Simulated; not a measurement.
# O2VLi, PBE with spin-orbit coupling: a self-consistent calculation at fixed positions

Program: an electronic-structure code (development build), plane waves with its own PAW datasets. The cell is a known structure type with other elements put in, at an estimated volume. It was generated, and needn't be a real material.

## Input

Lengths are in Å, energies in eV and positions fractional. Keys for the starting density, mixing and convergence are left out.

```yaml
crystal:
  lattice:
    - [2.77607976, 0.0, 0.0]
    - [-1.38803988, 2.40415621, 0.0]
    - [-1.38803988, 0.80138508, 4.59803487]
  atoms:
    - { symbol: O, position: [0.2417, 0.7583, 0.7251] }
    - { symbol: O, position: [0.7583, 0.2417, 0.2749] }
    - { symbol: V, position: [0.5, 0.5, 0.5], spin: 2, spin_axis: [-0.99922, 0.02298, 0.03199] }
    - { symbol: Li, position: [0.0, 0.0, 0.0] }
kpoints:
  mp_grid: { grid: [7, 7, 4], shift: [0.5, 0.5, 0.0] }
magnetization:
  noncollinear: true
  spin_orbit: true
scf:
  occupations: { method: fermi_dirac }
hamiltonian:
  pseudopotentials: { kind: paw_fr }
  xc: pbe
basis:
  ecutwfc: 420
```

## Result

- Free energy: -4255.3552 eV per cell, -1063.8388 eV per atom (its zero depends on the PAW datasets)
- Energy extrapolated to zero smearing: -4255.3225 eV per cell
- Valence electrons: 28
- k-points at the start of the run: 99
- Spin: spinor wavefunctions, with every site's spin moment under 0.01 μB

Electrons near each atom are the smooth valence density's integral over a sphere (radii in Å: O 0.95, V 1.40, Li 1.40). The spheres may overlap, only waves up to 11 Å⁻¹ are summed, and the values aren't ionic charges.

| Atom | Electrons |
|---|---|
| O 1 | 5.88 |
| O 2 | 5.88 |
| V 3 | 14.04 |
| Li 4 | 3.85 |

Long-wave Fourier components of the smooth valence density, as its integral over the cell times exp(-iG·r), in electrons:

| h k l | d, Å | Re | Im |
|---|---|---|---|
| 0 0 1 | 4.598 | -9.76 | 0.00 |
| 0 1 0 | 2.369 | -4.85 | 0.00 |
| 1 0 0 | 2.369 | -4.85 | 0.00 |
| 1 -1 -1 | 2.369 | -4.85 | 0.00 |
| 0 0 2 | 2.299 | 1.38 | 0.00 |
| 0 1 1 | 2.270 | 1.12 | 0.00 |
| 1 0 -1 | 2.270 | 1.12 | 0.00 |
| 1 -1 0 | 2.270 | 1.12 | 0.00 |
| 0 1 -1 | 1.972 | 13.0 | 0.00 |
| 1 0 1 | 1.972 | 13.0 | 0.00 |
| 1 -1 -2 | 1.972 | 13.0 | 0.00 |
| 0 1 2 | 1.812 | -2.30 | 0.00 |
| 1 0 -2 | 1.812 | -2.30 | 0.00 |
| 1 -1 1 | 1.812 | -2.30 | 0.00 |

This state isn't known to be the ground state.
